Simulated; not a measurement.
# F3MoPbSb, PBE: a self-consistent calculation at fixed positions

Program: an electronic-structure code (development build), plane waves with its own PAW datasets. The cell is a stack of two films. It was generated, and needn't be a real material.

## Input

Lengths are in Å, energies in eV and positions fractional. Keys for the starting density, mixing and convergence are left out.

```yaml
crystal:
  lattice:
    - [4.517496, 0.014065, 0.017477]
    - [0.011727, 3.839985, 0.023024]
    - [0.026956, 0.04259, 7.059665]
  atoms:
    - { symbol: F, position: [0.635393, 0.868928, 0.363385], spin: 0.0 }
    - { symbol: F, position: [0.121566, 0.853491, 0.113998], spin: 0.0 }
    - { symbol: F, position: [0.647322, 0.379104, 0.122409], spin: 0.0 }
    - { symbol: Mo, position: [0.64189, 0.884388, 0.13229], spin: 2.0 }
    - { symbol: Pb, position: [0.202345, 0.166079, 0.787267], spin: 0.0 }
    - { symbol: Sb, position: [0.724957, 0.71777, 0.778425], spin: 0.0 }
kpoints:
  mp_grid: { grid: [4, 5, 3], shift: [0.0, 0.0, 0.0] }
magnetization:
  spin_polarized: true
scf:
  occupations: { method: cold, width: 0.1212 }
hamiltonian:
  pseudopotentials: { kind: paw }
  xc: pbe
basis:
  ecutwfc: 420
```

## Result

- Free energy: -25767.9078 eV per cell, -4294.6513 eV per atom (its zero depends on the PAW datasets)
- Energy extrapolated to zero smearing: -25767.9092 eV per cell
- Valence electrons: 64
- k-points at the start of the run: 31
- Spin: collinear
- Total spin moment of the cell: about 2.3 μB

Electrons near each atom are the smooth valence density's integral over a sphere (radii in Å: F 0.96, Mo 1.40, Pb 1.40, Sb 1.40). The spheres may overlap, only waves up to 11 Å⁻¹ are summed, and the values aren't ionic charges. The spin moments are the program's own, from other spheres that don't overlap.

| Atom | Electrons | Spin moment, μB |
|---|---|---|
| F 1 | 6.95 | 0.10 |
| F 2 | 6.68 | 0.04 |
| F 3 | 6.86 | 0.09 |
| Mo 4 | 13.94 | 0.76 |
| Pb 5 | 12.07 | 0.02 |
| Sb 6 | 13.32 | -0.02 |

Long-wave Fourier components of the smooth valence density, as its integral over the cell times exp(-iG·r), in electrons:

| h k l | d, Å | Re | Im |
|---|---|---|---|
| 0 0 1 | 7.059 | 19.0 | 1.99 |
| 1 0 0 | 4.517 | -8.63 | 15.1 |
| 0 1 0 | 3.840 | 12.9 | 13.8 |
| 1 0 1 | 3.818 | 7.20 | 9.98 |
| 1 0 -1 | 3.792 | -7.88 | -5.82 |
| 0 0 2 | 3.530 | -17.7 | -7.11 |
| 0 1 1 | 3.390 | 7.27 | -3.12 |
| 0 1 -1 | 3.356 | -3.13 | 6.59 |
| 1 1 0 | 2.934 | -15.3 | -7.03 |
| 1 -1 0 | 2.917 | 15.4 | 0.13 |
| 1 0 2 | 2.792 | 2.92 | -2.29 |
| 1 0 -2 | 2.771 | -1.60 | -3.94 |
| 1 1 1 | 2.723 | 12.2 | -10.8 |
| 1 -1 -1 | 2.700 | -1.82 | -20.9 |

This state isn't known to be the ground state.
